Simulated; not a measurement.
# CsF6Bi, r2SCAN: a self-consistent calculation at fixed positions

Program: an electronic-structure code (development build), plane waves with its own PAW datasets. The cell is a slab in vacuum. It was generated, and needn't be a real material.

## Input

Lengths are in Å, energies in eV and positions fractional. Keys for the starting density, mixing and convergence are left out.

```yaml
crystal:
  lattice:
    - [5.175471, 0.0, 0.0]
    - [-0.432675, -5.205036, 0.0]
    - [0.0, 0.0, 18.92107103]
  atoms:
    - { symbol: Cs, position: [0.361441, 0.434831, 0.57158401] }
    - { symbol: F, position: [0.753888, 0.704101, 0.46454746] }
    - { symbol: F, position: [0.708772, 0.115003, 0.37625948] }
    - { symbol: F, position: [0.990094, 0.680473, 0.62374052] }
    - { symbol: F, position: [0.198029, 0.24748, 0.41001235] }
    - { symbol: F, position: [0.189275, 0.851561, 0.49081881] }
    - { symbol: F, position: [0.806854, 0.153809, 0.51319563] }
    - { symbol: Bi, position: [0.97282, 0.98781, 0.43041776] }
kpoints:
  mp_grid: { grid: [4, 4, 1], shift: [0.0, 0.0, 0.0] }
magnetization:
  spin_polarized: false
scf:
  occupations: { method: fermi_dirac }
hamiltonian:
  pseudopotentials: { kind: paw }
  xc: r2scan
basis:
  ecutwfc: 500
efield:
  axis: 3
  dipole_correction: true
```

## Result

- Free energy: -22951.1570 eV per cell, -2868.8946 eV per atom (its zero depends on the PAW datasets)
- Energy extrapolated to zero smearing: -22951.0676 eV per cell
- Valence electrons: 66
- k-points at the start of the run: 10
- Spin: not polarised

Electrons near each atom are the smooth valence density's integral over a sphere (radii in Å: Cs 1.40, F 0.96, Bi 1.40). The spheres may overlap, only waves up to 11 Å⁻¹ are summed, and the values aren't ionic charges.

| Atom | Electrons |
|---|---|
| Cs 1 | 6.70 |
| F 2 | 6.76 |
| F 3 | 6.77 |
| F 4 | 6.57 |
| F 5 | 6.88 |
| F 6 | 6.85 |
| F 7 | 6.74 |
| Bi 8 | 14.32 |

Long-wave Fourier components of the smooth valence density, as its integral over the cell times exp(-iG·r), in electrons:

| h k l | d, Å | Re | Im |
|---|---|---|---|
| 0 0 1 | 18.921 | -57.6 | -7.39 |
| 0 0 2 | 9.460 | 36.6 | 13.0 |
| 0 0 3 | 6.307 | -12.9 | -15.4 |
| 0 1 0 | 5.205 | 13.7 | -0.26 |
| 1 0 0 | 5.158 | 19.2 | 4.75 |
| 0 1 1 | 5.019 | -19.8 | -12.2 |
| 0 1 -1 | 5.019 | -5.21 | 11.6 |
| 1 0 1 | 4.976 | -12.5 | -5.25 |
| 1 0 -1 | 4.976 | -20.7 | -2.48 |
| 0 0 4 | 4.730 | -3.73 | 14.5 |
| 0 1 2 | 4.560 | 19.0 | 20.4 |
| 0 1 -2 | 4.560 | -0.06 | -16.7 |
| 1 0 2 | 4.528 | 4.16 | 6.21 |
| 1 0 -2 | 4.528 | 16.1 | -2.25 |

This state isn't known to be the ground state.
